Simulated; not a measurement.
# HfF3Br, r2SCAN: a self-consistent calculation at fixed positions

Program: an electronic-structure code (development build), plane waves with its own PAW datasets. The cell is a known structure type with other elements put in, at an estimated volume. It was generated, and needn't be a real material.

## Input

Lengths are in Å, energies in eV and positions fractional. Keys for the starting density, mixing and convergence are left out.

```yaml
crystal:
  lattice:
    - [4.384494, 0.0, 0.0]
    - [0.0, 4.384494, 0.0]
    - [0.0, 0.0, 4.384494]
  atoms:
    - { symbol: Hf, position: [0.5, 0.5, 0.5] }
    - { symbol: F, position: [0.5, 0.0, 0.0] }
    - { symbol: F, position: [0.0, 0.5, 0.0] }
    - { symbol: F, position: [0.0, 0.0, 0.5] }
    - { symbol: Br, position: [0.0, 0.0, 0.0] }
kpoints:
  mp_grid: { grid: [4, 4, 4], shift: [0.5, 0.5, 0.5] }
magnetization:
  spin_polarized: false
scf:
  occupations: { method: fermi_dirac }
  lower_state_search: "off"
hamiltonian:
  pseudopotentials: { kind: paw }
  xc: r2scan
basis:
  ecutwfc: 500
```

## Result

- Free energy: -20945.7452 eV per cell, -4189.1490 eV per atom (its zero depends on the PAW datasets)
- Energy extrapolated to zero smearing: -20945.6382 eV per cell
- Valence electrons: 54
- k-points at the start of the run: 4
- Spin: not polarised

Electrons near each atom are the smooth valence density's integral over a sphere (radii in Å: Hf 1.40, F 0.96, Br 1.40). The spheres may overlap, only waves up to 11 Å⁻¹ are summed, and the values aren't ionic charges.

| Atom | Electrons |
|---|---|
| Hf 1 | 23.39 |
| F 2 | 6.65 |
| F 3 | 6.65 |
| F 4 | 6.65 |
| Br 5 | 6.11 |

Long-wave Fourier components of the smooth valence density, as its integral over the cell times exp(-iG·r), in electrons:

| h k l | d, Å | Re | Im |
|---|---|---|---|
| 0 0 1 | 4.385 | -9.98 | 0.00 |
| 0 1 0 | 4.385 | -9.98 | 0.00 |
| 1 0 0 | 4.385 | -9.98 | 0.00 |
| 0 1 1 | 3.100 | 14.9 | 0.00 |
| 0 1 -1 | 3.100 | 14.9 | 0.00 |
| 1 0 1 | 3.100 | 14.9 | 0.00 |
| 1 0 -1 | 3.100 | 14.9 | 0.00 |
| 1 1 0 | 3.100 | 14.9 | 0.00 |
| 1 -1 0 | 3.100 | 14.9 | 0.00 |
| 1 1 1 | 2.531 | -28.1 | 0.00 |
| 1 1 -1 | 2.531 | -28.1 | 0.00 |
| 1 -1 1 | 2.531 | -28.1 | 0.00 |
| 1 -1 -1 | 2.531 | -28.1 | 0.00 |
| 0 0 2 | 2.192 | 28.0 | 0.00 |

This state isn't known to be the ground state.
